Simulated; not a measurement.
# Na2Cu2S4, PBEsol +U with spin-orbit coupling: a self-consistent calculation at fixed positions

Program: an electronic-structure code (development build), plane waves with its own PAW datasets. The cell is a known structure type with other elements put in, at an estimated volume. It was generated, and needn't be a real material.

## Input

Lengths are in Å, energies in eV and positions fractional. Keys for the starting density, mixing and convergence are left out.

```yaml
crystal:
  lattice:
    - [1.803381, 1.041185, 6.546959]
    - [-1.80338, 3.123554, 0.0]
    - [5.410141, -1.041185, -6.546959]
  atoms:
    - { symbol: Na, position: [0.0, 0.5, 0.5] }
    - { symbol: Na, position: [0.5, 0.5, 0.0] }
    - { symbol: Cu, position: [0.0, 0.0, 0.0], spin: 1, spin_axis: [0.63227, -0.12168, -0.76513] }
    - { symbol: Cu, position: [0.5, 0.0, 0.5], spin: 1, spin_axis: [0.63227, -0.12168, -0.76513] }
    - { symbol: S, position: [0.0334, 0.7333, 0.2333] }
    - { symbol: S, position: [0.5334, 0.7333, 0.7333] }
    - { symbol: S, position: [0.4666, 0.2667, 0.2667] }
    - { symbol: S, position: [0.9666, 0.2667, 0.7667] }
kpoints:
  mp_grid: { grid: [4, 6, 3], shift: [0.0, 0.0, 0.5] }
magnetization:
  noncollinear: true
  spin_orbit: true
scf:
  occupations: { method: fermi_dirac }
hamiltonian:
  pseudopotentials: { kind: paw_fr }
  xc: pbesol
  hubbard:
    projectors: all-electron-ortho-atomic
    sites: [{ species: Cu, l: d, u_eff: 3.91 }]
basis:
  ecutwfc: 420
```

## Result

- Free energy: -19670.9685 eV per cell, -2458.8711 eV per atom (its zero depends on the PAW datasets)
- Energy extrapolated to zero smearing: -19670.8428 eV per cell
- Valence electrons: 80
- k-points at the start of the run: 38
- Spin: spinor wavefunctions, with every site's spin moment under 0.01 μB

Electrons near each atom are the smooth valence density's integral over a sphere (radii in Å: Na 1.40, Cu 1.40, S 1.32). The spheres may overlap, only waves up to 11 Å⁻¹ are summed, and the values aren't ionic charges.

| Atom | Electrons |
|---|---|
| Na 1 | 8.31 |
| Na 2 | 8.31 |
| Cu 3 | 18.56 |
| Cu 4 | 18.56 |
| S 5 | 5.18 |
| S 6 | 5.18 |
| S 7 | 5.18 |
| S 8 | 5.18 |

Eigenvalues of the Hubbard occupation matrices (spin and orbital together):

- Cu 3 3d: 0.91 0.91 0.92 0.92 0.99 0.99 0.99 0.99 0.99 0.99
- Cu 4 3d: 0.91 0.91 0.92 0.92 0.99 0.99 0.99 0.99 0.99 0.99

Long-wave Fourier components of the smooth valence density, as its integral over the cell times exp(-iG·r), in electrons:

| h k l | d, Å | Re | Im |
|---|---|---|---|
| 1 0 -1 | 6.547 | 25.4 | 0.00 |
| 2 0 -2 | 3.273 | 34.2 | 0.00 |
| 0 1 0 | 3.085 | 14.8 | 0.00 |
| 1 0 1 | 3.085 | 14.8 | 0.00 |
| 0 1 -2 | 3.085 | 14.8 | 0.00 |
| 1 1 -1 | 2.977 | 32.2 | 0.00 |
| 0 0 2 | 2.977 | 32.2 | 0.00 |
| 1 -1 1 | 2.977 | 32.2 | 0.00 |
| 1 -1 -1 | 2.635 | 47.0 | 0.00 |
| 2 0 0 | 2.635 | 47.0 | 0.00 |
| 1 1 -3 | 2.635 | 47.0 | 0.00 |
| 2 1 -2 | 2.445 | 10.8 | 0.00 |
| 1 0 -3 | 2.445 | 10.8 | 0.00 |
| 2 -1 0 | 2.445 | 10.8 | 0.00 |

This state isn't known to be the ground state.
